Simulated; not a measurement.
# Cr4Br6, PBE: a self-consistent calculation at fixed positions

Program: an electronic-structure code (development build), plane waves with its own PAW datasets. The cell is a known structure type with other elements put in, then strained and with its atoms displaced. It was generated, and needn't be a real material.

## Input

Lengths are in Å, energies in eV and positions fractional. Keys for the starting density, mixing and convergence are left out.

```yaml
crystal:
  lattice:
    - [3.123284, 5.485276, 0.045925]
    - [-3.12686, 5.487341, 0.229659]
    - [-3.290786, 1.972786, 5.799288]
  atoms:
    - { symbol: Cr, position: [0.359645, 0.284075, 0.082854] }
    - { symbol: Cr, position: [0.139485, 0.725763, 0.414789] }
    - { symbol: Cr, position: [0.657376, 0.702964, 0.934815] }
    - { symbol: Cr, position: [0.861789, 0.266377, 0.569185] }
    - { symbol: Br, position: [0.576666, 0.186648, 0.74636] }
    - { symbol: Br, position: [0.253681, 0.833811, 0.720887] }
    - { symbol: Br, position: [0.929916, 0.49276, 0.747088] }
    - { symbol: Br, position: [0.451706, 0.786739, 0.267527] }
    - { symbol: Br, position: [0.758297, 0.1952, 0.251534] }
    - { symbol: Br, position: [0.061051, 0.484004, 0.260228] }
kpoints:
  mp_grid: { grid: [4, 4, 3], shift: [0.0, 0.0, 0.0] }
magnetization:
  spin_polarized: false
scf:
  occupations: { method: fermi_dirac }
  lower_state_search: "off"
hamiltonian:
  pseudopotentials: { kind: paw }
  xc: pbe
basis:
  ecutwfc: 420
```

## Result

- Free energy: -30205.5051 eV per cell, -3020.5505 eV per atom (its zero depends on the PAW datasets)
- Energy extrapolated to zero smearing: -30205.1554 eV per cell
- Valence electrons: 98
- k-points at the start of the run: 26
- Spin: not polarised

Electrons near each atom are the smooth valence density's integral over a sphere (radii in Å: Cr 1.40, Br 1.40). The spheres may overlap, only waves up to 11 Å⁻¹ are summed, and the values aren't ionic charges.

| Atom | Electrons |
|---|---|
| Cr 1 | 13.29 |
| Cr 2 | 13.51 |
| Cr 3 | 13.46 |
| Cr 4 | 13.76 |
| Br 5 | 6.34 |
| Br 6 | 6.34 |
| Br 7 | 6.22 |
| Br 8 | 6.34 |
| Br 9 | 6.37 |
| Br 10 | 6.28 |

Long-wave Fourier components of the smooth valence density, as its integral over the cell times exp(-iG·r), in electrons:

| h k l | d, Å | Re | Im |
|---|---|---|---|
| 0 0 1 | 5.649 | -1.99 | -2.33 |
| 0 1 1 | 5.280 | -2.08 | 1.73 |
| 1 1 0 | 5.140 | 1.80 | -1.66 |
| 1 0 0 | 5.131 | 1.34 | 1.82 |
| 1 1 1 | 4.712 | -13.5 | 0.56 |
| 1 0 -1 | 4.625 | -10.5 | 1.39 |
| 0 1 0 | 4.417 | -11.0 | -1.08 |
| 0 1 2 | 3.468 | -34.8 | -0.89 |
| 1 0 1 | 3.299 | -34.6 | 1.68 |
| 1 1 -1 | 3.273 | -35.7 | 0.44 |
| 2 1 0 | 3.156 | 29.4 | -0.89 |
| 1 2 1 | 3.151 | 30.0 | 1.50 |
| 1 -1 -1 | 3.121 | 29.7 | -1.60 |
| 1 1 2 | 2.950 | 0.32 | -1.13 |

This state isn't known to be the ground state.
